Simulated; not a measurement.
# Yb4Ge8Li4, a composed functional: a self-consistent calculation at fixed positions

Program: an electronic-structure code (development build), plane waves with its own PAW datasets. The cell is strained, with displaced atoms. It was generated, and needn't be a real material.

## Input

Lengths are in Å, energies in eV and positions fractional. Keys for the starting density, mixing and convergence are left out.

```yaml
crystal:
  lattice:
    - [7.851182, -0.276434, 0.080333]
    - [-0.135184, 3.850972, 0.048627]
    - [0.10649, 0.131814, 10.281636]
  atoms:
    - { symbol: Yb, position: [0.115718, 0.267455, 0.370422] }
    - { symbol: Yb, position: [0.363246, 0.75715, 0.86388] }
    - { symbol: Yb, position: [0.630025, 0.225609, 0.145781] }
    - { symbol: Yb, position: [0.872704, 0.752222, 0.629758] }
    - { symbol: Ge, position: [0.15622, 0.279201, 0.685516] }
    - { symbol: Ge, position: [0.333827, 0.746711, 0.176614] }
    - { symbol: Ge, position: [0.655538, 0.26352, 0.830779] }
    - { symbol: Ge, position: [0.842585, 0.751273, 0.323939] }
    - { symbol: Ge, position: [0.221614, 0.270196, 0.066401] }
    - { symbol: Ge, position: [0.264263, 0.746415, 0.568329] }
    - { symbol: Ge, position: [0.745361, 0.255319, 0.444651] }
    - { symbol: Ge, position: [0.776001, 0.720692, 0.937521] }
    - { symbol: Li, position: [0.492556, 0.250352, 0.611151] }
    - { symbol: Li, position: [0.016706, 0.759733, 0.113635] }
    - { symbol: Li, position: [0.986277, 0.25551, 0.889218] }
    - { symbol: Li, position: [0.520309, 0.751965, 0.391534] }
kpoints:
  mp_grid: { grid: [3, 5, 2], shift: [0.5, 0.0, 0.5] }
magnetization:
  spin_polarized: false
scf:
  occupations: { method: fermi_dirac }
  lower_state_search: "off"
hamiltonian:
  pseudopotentials: { kind: paw }
  xc:
    exchange: { pbe: { weight: 1.0, kappa: 0.561, mu: 0.1019 } }
    correlation: pbesol
basis:
  ecutwfc: 420
```

## Result

- Free energy: -89319.8394 eV per cell, -5582.4900 eV per atom (its zero depends on the PAW datasets)
- Energy extrapolated to zero smearing: -89319.6089 eV per cell
- Valence electrons: 220
- k-points at the start of the run: 15
- Spin: not polarised

Electrons near each atom are the smooth valence density's integral over a sphere (radii in Å: Yb 1.40, Ge 1.40, Li 1.40). The spheres may overlap, only waves up to 11 Å⁻¹ are summed, and the values aren't ionic charges.

| Atom | Electrons |
|---|---|
| Yb 1 | 22.07 |
| Yb 2 | 22.07 |
| Yb 3 | 22.06 |
| Yb 4 | 22.08 |
| Ge 5 | 13.19 |
| Ge 6 | 13.14 |
| Ge 7 | 13.14 |
| Ge 8 | 13.20 |
| Ge 9 | 13.16 |
| Ge 10 | 13.18 |
| Ge 11 | 13.21 |
| Ge 12 | 13.15 |
| Li 13 | 2.87 |
| Li 14 | 3.01 |
| Li 15 | 2.99 |
| Li 16 | 2.87 |

Long-wave Fourier components of the smooth valence density, as its integral over the cell times exp(-iG·r), in electrons:

| h k l | d, Å | Re | Im |
|---|---|---|---|
| 0 0 1 | 10.277 | -1.48 | -0.11 |
| 1 0 0 | 7.835 | 5.89 | 0.38 |
| 1 0 1 | 6.298 | -35.6 | -3.25 |
| 1 0 -1 | 6.166 | -41.4 | -2.25 |
| 0 0 2 | 5.139 | -4.26 | 0.22 |
| 1 0 2 | 4.341 | -4.66 | 3.17 |
| 1 0 -2 | 4.254 | 12.3 | 0.68 |
| 2 0 0 | 3.918 | -54.6 | -0.15 |
| 0 1 0 | 3.843 | -5.03 | 0.44 |
| 2 0 1 | 3.688 | -27.8 | -4.00 |
| 2 0 -1 | 3.634 | 21.1 | 0.58 |
| 0 1 1 | 3.631 | -25.7 | -2.63 |
| 0 1 -1 | 3.568 | 27.7 | 2.88 |
| 1 -1 0 | 3.551 | -7.37 | 3.87 |

This state isn't known to be the ground state.
